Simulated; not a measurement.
# BaH2I2, LDA: a self-consistent calculation at fixed positions

Program: an electronic-structure code (development build), plane waves with its own PAW datasets. The cell is a crystal's, with a point defect. It was generated, and needn't be a real material.

## Input

Lengths are in Å, energies in eV and positions fractional. Keys for the starting density, mixing and convergence are left out.

```yaml
crystal:
  lattice:
    - [4.760274, -0.057478, 0.013705]
    - [-0.057478, 4.844538, -0.005234]
    - [0.022332, -0.008529, 7.638402]
  atoms:
    - { symbol: Ba, position: [0.492124, 0.941938, 0.791809] }
    - { symbol: H, position: [0.984722, 0.021344, 0.997261] }
    - { symbol: H, position: [0.510243, 0.514273, 0.992077] }
    - { symbol: I, position: [0.001872, 0.478019, 0.678009] }
    - { symbol: I, position: [0.467978, 0.022333, 0.306779] }
kpoints:
  mp_grid: { grid: [4, 4, 3], shift: [0.5, 0.0, 0.0] }
magnetization:
  spin_polarized: false
scf:
  occupations: { method: methfessel_paxton, width: 0.011 }
  lower_state_search: "off"
hamiltonian:
  pseudopotentials: { kind: paw }
  xc: lda
basis:
  ecutwfc: 420
```

## Result

- Free energy: -20522.4048 eV per cell, -4104.4810 eV per atom (its zero depends on the PAW datasets)
- Energy extrapolated to zero smearing: -20522.4047 eV per cell
- Valence electrons: 46
- k-points at the start of the run: 24
- Spin: not polarised

Electrons near each atom are the smooth valence density's integral over a sphere (radii in Å: Ba 1.40, H 0.66, I 1.40). The spheres may overlap, only waves up to 11 Å⁻¹ are summed, and the values aren't ionic charges.

| Atom | Electrons |
|---|---|
| Ba 1 | 7.32 |
| H 2 | 0.47 |
| H 3 | 0.48 |
| I 4 | 15.06 |
| I 5 | 14.94 |

Long-wave Fourier components of the smooth valence density, as its integral over the cell times exp(-iG·r), in electrons:

| h k l | d, Å | Re | Im |
|---|---|---|---|
| 0 0 1 | 7.638 | -8.14 | 7.16 |
| 0 1 0 | 4.843 | 5.66 | -1.59 |
| 1 0 0 | 4.759 | -5.76 | -3.02 |
| 0 1 -1 | 4.094 | 4.23 | 19.9 |
| 0 1 1 | 4.087 | 0.40 | -16.3 |
| 1 0 1 | 4.050 | -4.46 | 18.6 |
| 1 0 -1 | 4.029 | -0.56 | -16.6 |
| 0 0 2 | 3.819 | -19.3 | 1.04 |
| 1 -1 0 | 3.436 | -24.3 | -0.57 |
| 1 1 0 | 3.355 | -24.3 | -3.85 |
| 1 -1 1 | 3.140 | 2.59 | -2.43 |
| 1 -1 -1 | 3.127 | 14.1 | 4.44 |
| 1 1 1 | 3.075 | 10.5 | -2.38 |
| 1 1 -1 | 3.069 | 6.52 | 2.94 |

This state isn't known to be the ground state.
